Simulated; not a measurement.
# Ag2Si4Mg2C3, PBE: a self-consistent calculation at fixed positions

Program: an electronic-structure code (development build), plane waves with its own PAW datasets. The cell is a stack of two films. It was generated, and needn't be a real material.

## Input

Lengths are in Å, energies in eV and positions fractional. Keys for the starting density, mixing and convergence are left out.

```yaml
crystal:
  lattice:
    - [4.732867, -0.137794, 0.190959]
    - [-0.160578, 5.592999, 0.018649]
    - [0.235288, 0.019717, 5.999981]
  atoms:
    - { symbol: Ag, position: [0.434172, 0.675446, 0.252167] }
    - { symbol: Ag, position: [0.628438, 0.207474, 0.256479] }
    - { symbol: Si, position: [0.916146, 0.543989, 0.109238] }
    - { symbol: Si, position: [0.856734, 0.83959, 0.468389] }
    - { symbol: Si, position: [0.147492, 0.331178, 0.466621] }
    - { symbol: Si, position: [0.152728, 0.033716, 0.086251] }
    - { symbol: Mg, position: [0.664117, 0.354702, 0.78366] }
    - { symbol: Mg, position: [0.207496, 0.981909, 0.714147] }
    - { symbol: C, position: [0.146175, 0.445749, 0.825066] }
    - { symbol: C, position: [0.662502, 0.969301, 0.722553] }
    - { symbol: C, position: [0.203421, 0.641103, 0.924335] }
kpoints:
  mp_grid: { grid: [4, 3, 3], shift: [0.5, 0.0, 0.5] }
magnetization:
  spin_polarized: false
scf:
  occupations: { method: methfessel_paxton, width: 0.0441 }
  lower_state_search: "off"
hamiltonian:
  pseudopotentials: { kind: paw }
  xc: pbe
basis:
  ecutwfc: 420
```

## Result

- Free energy: -22313.6051 eV per cell, -2028.5096 eV per atom (its zero depends on the PAW datasets)
- Energy extrapolated to zero smearing: -22313.6050 eV per cell
- Valence electrons: 86
- k-points at the start of the run: 18
- Spin: not polarised

Electrons near each atom are the smooth valence density's integral over a sphere (radii in Å: Ag 1.40, Si 1.40, Mg 1.40, C 1.06). The spheres may overlap, only waves up to 11 Å⁻¹ are summed, and the values aren't ionic charges.

| Atom | Electrons |
|---|---|
| Ag 1 | 18.27 |
| Ag 2 | 18.25 |
| Si 3 | 4.14 |
| Si 4 | 3.56 |
| Si 5 | 3.31 |
| Si 6 | 3.20 |
| Mg 7 | 9.09 |
| Mg 8 | 9.55 |
| C 9 | 4.31 |
| C 10 | 3.59 |
| C 11 | 4.51 |

Long-wave Fourier components of the smooth valence density, as its integral over the cell times exp(-iG·r), in electrons:

| h k l | d, Å | Re | Im |
|---|---|---|---|
| 0 0 1 | 5.985 | 2.08 | -12.8 |
| 0 1 0 | 5.586 | -1.43 | -4.88 |
| 1 0 0 | 4.716 | -20.1 | 0.56 |
| 0 1 1 | 4.104 | -2.67 | 6.25 |
| 0 1 -1 | 4.063 | -9.80 | -5.23 |
| 1 0 1 | 3.857 | 7.14 | 18.4 |
| 1 -1 0 | 3.711 | -15.5 | -1.87 |
| 1 0 -1 | 3.568 | -5.02 | -20.9 |
| 1 1 0 | 3.504 | 22.7 | 0.28 |
| 1 -1 1 | 3.236 | 10.4 | 5.72 |
| 1 1 1 | 3.114 | 7.85 | -8.07 |
| 1 -1 -1 | 3.078 | -18.6 | -6.67 |
| 0 0 2 | 2.993 | -37.5 | 3.25 |
| 1 1 -1 | 2.941 | -3.90 | 9.80 |

This state isn't known to be the ground state.
